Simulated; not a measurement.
# Ba3SnO, a composed functional: a self-consistent calculation at fixed positions

Program: an electronic-structure code (development build), plane waves with its own PAW datasets. The cell is strained, with displaced atoms. It was generated, and needn't be a real material.

## Input

Lengths are in Å, energies in eV and positions fractional. Keys for the starting density, mixing and convergence are left out.

```yaml
crystal:
  lattice:
    - [5.452012, -0.003659, -0.053387]
    - [-0.003659, 5.512675, 0.046004]
    - [-0.053387, 0.046004, 5.380047]
  atoms:
    - { symbol: Ba, position: [0.397684, 0.007892, 0.961813] }
    - { symbol: Ba, position: [0.07447, 0.497664, 0.984532] }
    - { symbol: Ba, position: [0.948, 0.98523, 0.538761] }
    - { symbol: Sn, position: [0.524736, 0.500362, 0.449086] }
    - { symbol: O, position: [0.98365, 0.052746, 0.936264] }
kpoints:
  mp_grid: { grid: [2, 2, 2], shift: [0, 0, 0] }
magnetization:
  spin_polarized: false
scf:
  occupations: { method: cold, width: 0.1318 }
hamiltonian:
  pseudopotentials: { kind: paw }
  xc:
    exchange: pbe
    correlation: pbe
    exx: { coeff: 0.471, omega: 0.233 }
basis:
  ecutwfc: 420
```

## Result

The hybrid ran on the mesh above. Its free energy and density were then corrected to a 4×3×4 mesh, by adding the change that a PBE run showed between the two meshes.

- Free energy: -24478.2523 eV per cell, -4895.6505 eV per atom (its zero depends on the PAW datasets)
- Valence electrons: 50
- k-points at the start of the run: 8
- Spin: not polarised

Electrons near each atom are the smooth valence density's integral over a sphere (radii in Å: Ba 1.40, Sn 1.40, O 0.95). The spheres may overlap, only waves up to 11 Å⁻¹ are summed, and the values aren't ionic charges.

| Atom | Electrons |
|---|---|
| Ba 1 | 7.49 |
| Ba 2 | 7.40 |
| Ba 3 | 7.52 |
| Sn 4 | 12.23 |
| O 5 | 5.80 |

Long-wave Fourier components of the smooth valence density, as the integral over the cell of the density times exp(-iG·r), in electrons:

| h k l | d, Å | Re | Im |
|---|---|---|---|
| 0 1 0 | 5.512 | 0.27 | -1.66 |
| 1 0 0 | 5.451 | 0.96 | -2.57 |
| 0 0 1 | 5.379 | 0.68 | 2.41 |
| 0 1 1 | 3.882 | 9.76 | 4.60 |
| 1 -1 0 | 3.878 | 11.3 | 0.97 |
| 1 1 0 | 3.874 | 11.0 | -1.41 |
| 1 0 -1 | 3.867 | 9.28 | -13.4 |
| 0 1 -1 | 3.817 | 8.41 | -9.25 |
| 1 0 1 | 3.792 | 10.8 | -1.70 |
| 1 -1 -1 | 3.185 | -12.7 | 2.73 |
| 1 1 -1 | 3.147 | -13.2 | -0.60 |
| 1 1 1 | 3.140 | -13.1 | -2.67 |
| 1 -1 1 | 3.108 | -14.1 | 0.62 |
| 0 2 0 | 2.756 | 19.5 | -2.42 |

This state isn't known to be the ground state.
